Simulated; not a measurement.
# RbAg4As3, r2SCAN: a self-consistent calculation at fixed positions

Program: an electronic-structure code (development build), plane waves with its own PAW datasets. The cell is a known structure type with other elements put in, at an estimated volume. It was generated, and needn't be a real material.

## Input

Lengths are in Å, energies in eV and positions fractional. Keys for the starting density, mixing and convergence are left out.

```yaml
crystal:
  lattice:
    - [4.372259, 0.0, 0.0]
    - [-2.18613, 3.786491, 0.0]
    - [-2.18613, 1.262164, 12.032047]
  atoms:
    - { symbol: Rb, position: [0.5, 0.5, 0.5] }
    - { symbol: Ag, position: [0.08647, 0.91353, 0.25941] }
    - { symbol: Ag, position: [0.91353, 0.08647, 0.74059] }
    - { symbol: Ag, position: [0.30242, 0.69758, 0.90726] }
    - { symbol: Ag, position: [0.69758, 0.30242, 0.09274] }
    - { symbol: As, position: [0.231, 0.769, 0.693] }
    - { symbol: As, position: [0.769, 0.231, 0.307] }
    - { symbol: As, position: [0.0, 0.0, 0.0] }
kpoints:
  mp_grid: { grid: [5, 5, 2], shift: [0.0, 0.0, 0.0] }
magnetization:
  spin_polarized: false
scf:
  occupations: { method: fermi_dirac }
  lower_state_search: "off"
hamiltonian:
  pseudopotentials: { kind: paw }
  xc: r2scan
basis:
  ecutwfc: 500
```

## Result

- Free energy: -48287.0701 eV per cell, -6035.8838 eV per atom (its zero depends on the PAW datasets)
- Energy extrapolated to zero smearing: -48286.9949 eV per cell
- Valence electrons: 130
- k-points at the start of the run: 18
- Spin: not polarised

Electrons near each atom are the smooth valence density's integral over a sphere (radii in Å: Rb 1.40, Ag 1.40, As 1.40). The spheres may overlap, only waves up to 11 Å⁻¹ are summed, and the values aren't ionic charges.

| Atom | Electrons |
|---|---|
| Rb 1 | 7.49 |
| Ag 2 | 18.07 |
| Ag 3 | 18.07 |
| Ag 4 | 18.01 |
| Ag 5 | 18.01 |
| As 6 | 14.07 |
| As 7 | 14.07 |
| As 8 | 13.90 |

Long-wave Fourier components of the smooth valence density, as its integral over the cell times exp(-iG·r), in electrons:

| h k l | d, Å | Re | Im |
|---|---|---|---|
| 0 0 1 | 12.032 | 24.5 | 0.00 |
| 0 0 2 | 6.016 | -20.2 | 0.00 |
| 0 0 3 | 4.011 | 27.0 | 0.00 |
| 1 0 0 | 3.766 | 24.2 | 0.00 |
| 1 -1 -1 | 3.766 | 24.2 | 0.00 |
| 0 1 0 | 3.766 | 24.2 | 0.00 |
| 1 0 -1 | 3.706 | -14.9 | 0.00 |
| 0 1 1 | 3.706 | -14.9 | 0.00 |
| 1 -1 0 | 3.706 | -14.9 | 0.00 |
| 1 0 1 | 3.492 | 26.6 | 0.00 |
| 1 -1 -2 | 3.492 | 26.6 | 0.00 |
| 0 1 -1 | 3.492 | 26.6 | 0.00 |
| 1 0 -2 | 3.353 | -33.7 | 0.00 |
| 1 -1 1 | 3.353 | -33.7 | 0.00 |

This state isn't known to be the ground state.
